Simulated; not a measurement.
# Ga2O6B2, PBE: a self-consistent calculation at fixed positions

Program: an electronic-structure code (development build), plane waves with its own PAW datasets. The cell is a known structure type with other elements put in, then strained and with its atoms displaced. It was generated, and needn't be a real material.

## Input

Lengths are in Å, energies in eV and positions fractional. Keys for the starting density, mixing and convergence are left out.

```yaml
crystal:
  lattice:
    - [2.487252, 4.175719, -0.005901]
    - [-2.170452, 3.992814, 0.074435]
    - [-2.361792, 1.312196, 4.883845]
  atoms:
    - { symbol: Ga, position: [0.017249, 0.002945, 0.994395] }
    - { symbol: Ga, position: [0.494115, 0.020269, 0.501393] }
    - { symbol: O, position: [0.968055, 0.809618, 0.741385] }
    - { symbol: O, position: [0.289345, 0.213612, 0.73986] }
    - { symbol: O, position: [0.539906, 0.496275, 0.753844] }
    - { symbol: O, position: [0.029782, 0.224696, 0.230341] }
    - { symbol: O, position: [0.774922, 0.806055, 0.254749] }
    - { symbol: O, position: [0.489088, 0.47387, 0.251426] }
    - { symbol: B, position: [0.263972, 0.51525, 0.757673] }
    - { symbol: B, position: [0.74899, 0.534451, 0.252276] }
kpoints:
  mp_grid: { grid: [5, 5, 4], shift: [0.0, 0.5, 0.0] }
magnetization:
  spin_polarized: false
scf:
  occupations: { method: fermi_dirac }
  lower_state_search: "off"
hamiltonian:
  pseudopotentials: { kind: paw }
  xc: pbe
basis:
  ecutwfc: 420
```

## Result

- Free energy: -11287.2025 eV per cell, -1128.7202 eV per atom (its zero depends on the PAW datasets)
- Energy extrapolated to zero smearing: -11287.2025 eV per cell
- Valence electrons: 68
- k-points at the start of the run: 51
- Spin: not polarised

Electrons near each atom are the smooth valence density's integral over a sphere (radii in Å: Ga 1.40, O 0.95, B 1.15). The spheres may overlap, only waves up to 11 Å⁻¹ are summed, and the values aren't ionic charges.

| Atom | Electrons |
|---|---|
| Ga 1 | 12.28 |
| Ga 2 | 12.43 |
| O 3 | 5.92 |
| O 4 | 5.92 |
| O 5 | 5.97 |
| O 6 | 5.84 |
| O 7 | 5.94 |
| O 8 | 5.87 |
| B 9 | 5.94 |
| B 10 | 5.23 |

Long-wave Fourier components of the smooth valence density, as its integral over the cell times exp(-iG·r), in electrons:

| h k l | d, Å | Re | Im |
|---|---|---|---|
| 0 0 1 | 4.829 | 0.01 | 0.51 |
| 1 0 0 | 3.991 | -0.68 | -0.41 |
| 1 1 0 | 3.903 | 1.06 | 2.20 |
| 0 1 1 | 3.809 | -0.71 | 1.17 |
| 1 0 -1 | 3.655 | 10.5 | 0.98 |
| 1 1 1 | 3.581 | 11.6 | -1.80 |
| 0 1 0 | 3.383 | 11.8 | -2.29 |
| 0 1 2 | 2.710 | 21.1 | -0.80 |
| 1 0 1 | 2.707 | 24.4 | -2.03 |
| 1 1 -1 | 2.682 | 23.4 | -3.56 |
| 2 1 0 | 2.429 | 7.84 | -1.28 |
| 0 0 2 | 2.415 | -8.47 | -0.83 |
| 1 0 -2 | 2.407 | 1.24 | -1.26 |
| 1 1 2 | 2.383 | -1.44 | -1.08 |

This state isn't known to be the ground state.
